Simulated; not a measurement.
# V2O8Cs4Na2, a composed functional: a self-consistent calculation at fixed positions

Program: an electronic-structure code (development build), plane waves with its own PAW datasets. The cell is disordered. It was generated, and needn't be a real material.

## Input

Lengths are in Å, energies in eV and positions fractional. Keys for the starting density, mixing and convergence are left out.

```yaml
crystal:
  lattice:
    - [5.907077, 0.102915, 0.359066]
    - [0.541382, 7.59885, 0.430946]
    - [0.179285, 0.097404, 7.470363]
  atoms:
    - { symbol: V, position: [0.178656, 0.961145, 0.798233] }
    - { symbol: V, position: [0.495012, 0.737479, 0.964982] }
    - { symbol: O, position: [0.809465, 0.346782, 0.439715] }
    - { symbol: O, position: [0.673249, 0.544453, 0.505602] }
    - { symbol: Cs, position: [0.954144, 0.369143, 0.776927] }
    - { symbol: Cs, position: [0.97414, 0.599075, 0.197322] }
    - { symbol: O, position: [0.240765, 0.892317, 0.143239] }
    - { symbol: O, position: [0.486415, 0.080369, 0.86714] }
    - { symbol: Na, position: [0.264064, 0.680198, 0.570161] }
    - { symbol: Na, position: [0.477447, 0.308349, 0.6122] }
    - { symbol: O, position: [0.060113, 0.210341, 0.109669] }
    - { symbol: O, position: [0.187882, 0.190813, 0.498142] }
    - { symbol: O, position: [0.707928, 0.686923, 0.667177] }
    - { symbol: O, position: [0.534959, 0.694811, 0.331112] }
    - { symbol: Cs, position: [0.502322, 0.286255, 0.153539] }
    - { symbol: Cs, position: [0.84123, 0.984667, 0.474515] }
kpoints:
  mp_grid: { grid: [3, 3, 3], shift: [0.5, 0.0, 0.0] }
magnetization:
  spin_polarized: false
scf:
  occupations: { method: fermi_dirac }
  lower_state_search: "off"
hamiltonian:
  pseudopotentials: { kind: paw }
  xc: { exchange: slater, correlation: pbe }
basis:
  ecutwfc: 420
```

## Result

- Free energy: -34706.7593 eV per cell, -2169.1725 eV per atom (its zero depends on the PAW datasets)
- Energy extrapolated to zero smearing: -34706.4997 eV per cell
- Valence electrons: 128
- k-points at the start of the run: 14
- Spin: not polarised

Electrons near each atom are the smooth valence density's integral over a sphere (radii in Å: V 1.40, O 0.95, Cs 1.40, Na 1.40). The spheres may overlap, only waves up to 11 Å⁻¹ are summed, and the values aren't ionic charges.

| Atom | Electrons |
|---|---|
| V 1 | 11.55 |
| V 2 | 11.53 |
| O 3 | 5.38 |
| O 4 | 5.33 |
| Cs 5 | 6.72 |
| Cs 6 | 6.70 |
| O 7 | 5.27 |
| O 8 | 5.33 |
| Na 9 | 8.33 |
| Na 10 | 8.50 |
| O 11 | 5.26 |
| O 12 | 5.34 |
| O 13 | 5.36 |
| O 14 | 5.30 |
| Cs 15 | 6.67 |
| Cs 16 | 6.69 |

Long-wave Fourier components of the smooth valence density, as its integral over the cell times exp(-iG·r), in electrons:

| h k l | d, Å | Re | Im |
|---|---|---|---|
| 0 1 0 | 7.583 | -0.98 | 4.06 |
| 0 0 1 | 7.431 | -8.94 | 9.76 |
| 1 0 0 | 5.876 | -10.7 | -7.94 |
| 0 1 1 | 5.485 | 12.8 | 13.6 |
| 0 1 -1 | 5.146 | 14.2 | -1.37 |
| 1 1 0 | 4.851 | 7.55 | -30.1 |
| 1 0 1 | 4.797 | 2.63 | -16.3 |
| 1 -1 0 | 4.462 | 3.02 | -8.67 |
| 1 0 -1 | 4.442 | -9.18 | -7.52 |
| 1 1 1 | 4.275 | -3.90 | -9.76 |
| 1 1 -1 | 3.878 | -10.1 | -9.07 |
| 1 -1 1 | 3.864 | -3.65 | 3.33 |
| 0 2 0 | 3.791 | -19.3 | -4.56 |
| 1 -1 -1 | 3.788 | -16.7 | 2.55 |

This state isn't known to be the ground state.
